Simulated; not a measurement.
# Dy4Ge4Al2, r2SCAN: a self-consistent calculation at fixed positions

Program: an electronic-structure code (development build), plane waves with its own PAW datasets. The cell is a slab in vacuum. It was generated, and needn't be a real material.

## Input

Lengths are in Å, energies in eV and positions fractional. Keys for the starting density, mixing and convergence are left out.

```yaml
crystal:
  lattice:
    - [6.821106, 0.0, 0.0]
    - [0.004567, -4.17154, 0.0]
    - [0.0, 0.0, 22.66795585]
  atoms:
    - { symbol: Dy, position: [0.174594, 0.555629, 0.52433229] }
    - { symbol: Dy, position: [0.329636, 0.525018, 0.38615996] }
    - { symbol: Dy, position: [0.832618, 0.530614, 0.43002078] }
    - { symbol: Dy, position: [0.703386, 0.479624, 0.57883857] }
    - { symbol: Ge, position: [0.640156, 0.063225, 0.37497867] }
    - { symbol: Ge, position: [0.879205, 0.952966, 0.51798411] }
    - { symbol: Ge, position: [0.321142, 0.989893, 0.601865] }
    - { symbol: Ge, position: [0.156053, 0.978886, 0.42968979] }
    - { symbol: Al, position: [0.971362, 0.947039, 0.62502133] }
    - { symbol: Al, position: [0.515178, 0.048986, 0.46966302] }
kpoints:
  mp_grid: { grid: [3, 4, 1], shift: [0.5, 0.0, 0.0] }
magnetization:
  spin_polarized: false
scf:
  occupations: { method: fermi_dirac }
hamiltonian:
  pseudopotentials: { kind: paw }
  xc: r2scan
efield:
  axis: 3
  dipole_correction: true
basis:
  ecutwfc: 500
```

## Result

- Free energy: -60746.4212 eV per cell, -6074.6421 eV per atom (its zero depends on the PAW datasets)
- Energy extrapolated to zero smearing: -60745.8612 eV per cell
- Valence electrons: 142
- k-points at the start of the run: 7
- Spin: not polarised

Electrons near each atom are the smooth valence density's integral over a sphere (radii in Å: Dy 1.40, Ge 1.40, Al 1.40). The spheres may overlap, only waves up to 11 Å⁻¹ are summed, and the values aren't ionic charges.

| Atom | Electrons |
|---|---|
| Dy 1 | 18.05 |
| Dy 2 | 18.05 |
| Dy 3 | 18.03 |
| Dy 4 | 17.87 |
| Ge 5 | 13.15 |
| Ge 6 | 13.41 |
| Ge 7 | 12.87 |
| Ge 8 | 13.34 |
| Al 9 | 2.09 |
| Al 10 | 2.20 |

Long-wave Fourier components of the smooth valence density, as the integral over the cell of the density times exp(-iG·r), in electrons:

| h k l | d, Å | Re | Im |
|---|---|---|---|
| 0 0 1 | 22.668 | -122 | -13.4 |
| 0 0 2 | 11.334 | 72.0 | 18.3 |
| 0 0 3 | 7.556 | -14.7 | -11.8 |
| 1 0 0 | 6.821 | 5.96 | -1.75 |
| 1 0 1 | 6.532 | -10.9 | 4.19 |
| 1 0 -1 | 6.532 | -8.88 | -1.94 |
| 1 0 2 | 5.844 | 21.3 | -1.59 |
| 1 0 -2 | 5.844 | 16.8 | 2.46 |
| 0 0 4 | 5.667 | -27.0 | -2.52 |
| 1 0 3 | 5.063 | -30.7 | -5.53 |
| 1 0 -3 | 5.063 | -23.9 | 1.58 |
| 0 0 5 | 4.534 | 42.1 | 16.8 |
| 1 0 4 | 4.359 | 32.4 | 12.0 |
| 1 0 -4 | 4.359 | 25.3 | -7.82 |

This state isn't known to be the ground state. Spin polarisation was switched off, and a magnetic state may lie much lower.
